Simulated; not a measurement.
# La2Se4V2O2, r2SCAN: a self-consistent calculation at fixed positions

Program: an electronic-structure code (development build), plane waves with its own PAW datasets. The cell is strained, with displaced atoms. It was generated, and needn't be a real material.

## Input

Lengths are in Å, energies in eV and positions fractional. Keys for the starting density, mixing and convergence are left out.

```yaml
crystal:
  lattice:
    - [0.012562, 3.771073, -0.096617]
    - [5.626101, -1.866605, 0.11197]
    - [-0.06456, 0.209857, -8.589817]
  atoms:
    - { symbol: La, position: [0.244482, 0.468042, 0.792114] }
    - { symbol: La, position: [0.778651, 0.542296, 0.19668] }
    - { symbol: Se, position: [0.956913, 0.901041, 0.797605] }
    - { symbol: Se, position: [0.043783, 0.098356, 0.206894] }
    - { symbol: Se, position: [0.642841, 0.278059, 0.534912] }
    - { symbol: Se, position: [0.347827, 0.718978, 0.46126] }
    - { symbol: V, position: [0.480136, 0.994239, 0.002704] }
    - { symbol: V, position: [0.996486, 0.001298, 0.500113] }
    - { symbol: O, position: [0.637176, 0.328564, 0.929691] }
    - { symbol: O, position: [0.349297, 0.681125, 0.06386] }
kpoints:
  mp_grid: { grid: [5, 3, 2], shift: [0.5, 0.5, 0.0] }
magnetization:
  spin_polarized: false
scf:
  occupations: { method: fermi_dirac }
  lower_state_search: "off"
hamiltonian:
  pseudopotentials: { kind: paw }
  xc: r2scan
total_charge: 1
basis:
  ecutwfc: 500
```

## Result

- Free energy: -41440.6708 eV per cell, -4144.0671 eV per atom (its zero depends on the PAW datasets)
- Energy extrapolated to zero smearing: -41440.5159 eV per cell
- Valence electrons: 123
- k-points at the start of the run: 16
- Spin: not polarised

Electrons near each atom are the smooth valence density's integral over a sphere (radii in Å: La 1.40, Se 1.40, V 1.40, O 0.95). The spheres may overlap, only waves up to 11 Å⁻¹ are summed, and the values aren't ionic charges.

| Atom | Electrons |
|---|---|
| La 1 | 8.19 |
| La 2 | 8.19 |
| Se 3 | 15.16 |
| Se 4 | 15.16 |
| Se 5 | 15.20 |
| Se 6 | 15.18 |
| V 7 | 12.42 |
| V 8 | 12.15 |
| O 9 | 5.71 |
| O 10 | 5.76 |

Long-wave Fourier components of the smooth valence density, as its integral over the cell times exp(-iG·r), in electrons:

| h k l | d, Å | Re | Im |
|---|---|---|---|
| 0 0 1 | 8.580 | -4.84 | -0.24 |
| 0 1 0 | 5.632 | 19.8 | 0.94 |
| 0 1 -1 | 4.750 | 4.58 | 1.88 |
| 0 1 1 | 4.668 | 0.68 | 0.60 |
| 0 0 2 | 4.290 | 18.1 | 0.41 |
| 1 0 0 | 3.581 | 3.84 | -1.76 |
| 1 -1 0 | 3.565 | 3.57 | -1.34 |
| 0 1 -2 | 3.445 | 13.0 | 0.20 |
| 0 1 2 | 3.382 | -7.36 | 0.43 |
| 1 -1 1 | 3.356 | 6.58 | -0.54 |
| 1 0 1 | 3.355 | -7.25 | -1.64 |
| 1 0 -1 | 3.257 | 1.93 | -0.10 |
| 1 -1 -1 | 3.232 | -5.83 | -2.17 |
| 0 0 3 | 2.860 | -35.4 | -0.74 |

This state isn't known to be the ground state.
